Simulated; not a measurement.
# NiF6Pt, a composed functional: a self-consistent calculation at fixed positions

Program: an electronic-structure code (development build), plane waves with its own PAW datasets. The cell is strained, with displaced atoms. It was generated, and needn't be a real material.

## Input

Lengths are in Å, energies in eV and positions fractional. Keys for the starting density, mixing and convergence are left out.

```yaml
crystal:
  lattice:
    - [5.042809, 0.08657, -0.118572]
    - [-2.446433, 4.189776, 0.108322]
    - [-2.606087, 1.420108, 4.604017]
  atoms:
    - { symbol: Ni, position: [0.520764, 0.540471, 0.489955] }
    - { symbol: F, position: [0.209832, 0.113283, 0.762157] }
    - { symbol: F, position: [0.875537, 0.359941, 0.726204] }
    - { symbol: F, position: [0.590629, 0.763285, 0.749417] }
    - { symbol: F, position: [0.730829, 0.926321, 0.232541] }
    - { symbol: F, position: [0.124761, 0.636094, 0.248689] }
    - { symbol: F, position: [0.34143, 0.219092, 0.281975] }
    - { symbol: Pt, position: [0.937631, 0.969424, 0.008586] }
kpoints:
  mp_grid: { grid: [3, 3, 2], shift: [0, 0, 0] }
magnetization:
  spin_polarized: false
scf:
  occupations: { method: fermi_dirac }
hamiltonian:
  pseudopotentials: { kind: paw }
  xc:
    exchange: pbe
    correlation: pbe
    exx: [{ coeff: 0.188, omega: 1.155 }, { coeff: 0.106 }]
basis:
  ecutwfc: 420
```

## Result

The hybrid ran on the mesh above. Its free energy and density were then corrected to a 4×5×4 mesh, by adding the change that a PBE run showed between the two meshes.

- Free energy: -23203.1778 eV per cell, -2900.3972 eV per atom (its zero depends on the PAW datasets)
- Valence electrons: 78
- k-points at the start of the run: 10
- Spin: not polarised

Electrons near each atom are the smooth valence density's integral over a sphere (radii in Å: Ni 1.38, F 0.96, Pt 1.40). The spheres may overlap, only waves up to 11 Å⁻¹ are summed, and the values aren't ionic charges.

| Atom | Electrons |
|---|---|
| Ni 1 | 17.81 |
| F 2 | 6.69 |
| F 3 | 6.80 |
| F 4 | 6.82 |
| F 5 | 6.82 |
| F 6 | 6.81 |
| F 7 | 6.72 |
| Pt 8 | 18.02 |

Long-wave Fourier components of the smooth valence density, as its integral over the cell times exp(-iG·r), in electrons:

| h k l | d, Å | Re | Im |
|---|---|---|---|
| 0 0 1 | 4.524 | -2.64 | -1.63 |
| 1 0 0 | 4.147 | -1.79 | 5.15 |
| 1 -1 -1 | 4.129 | -0.34 | 1.84 |
| 0 1 0 | 4.011 | 2.23 | 4.87 |
| 1 0 -1 | 3.741 | 30.3 | 2.73 |
| 0 1 1 | 3.630 | 31.2 | -0.43 |
| 1 -1 0 | 3.525 | 28.1 | 7.54 |
| 1 -1 -2 | 2.726 | 17.2 | -3.59 |
| 1 0 1 | 2.648 | 17.5 | 2.97 |
| 0 1 -1 | 2.616 | 18.6 | 0.99 |
| 2 -1 -1 | 2.518 | 7.03 | 1.53 |
| 1 1 0 | 2.499 | 7.08 | -2.09 |
| 1 -2 -1 | 2.424 | 4.56 | 3.16 |
| 1 0 -2 | 2.341 | -9.12 | 9.72 |

This state isn't known to be the ground state.
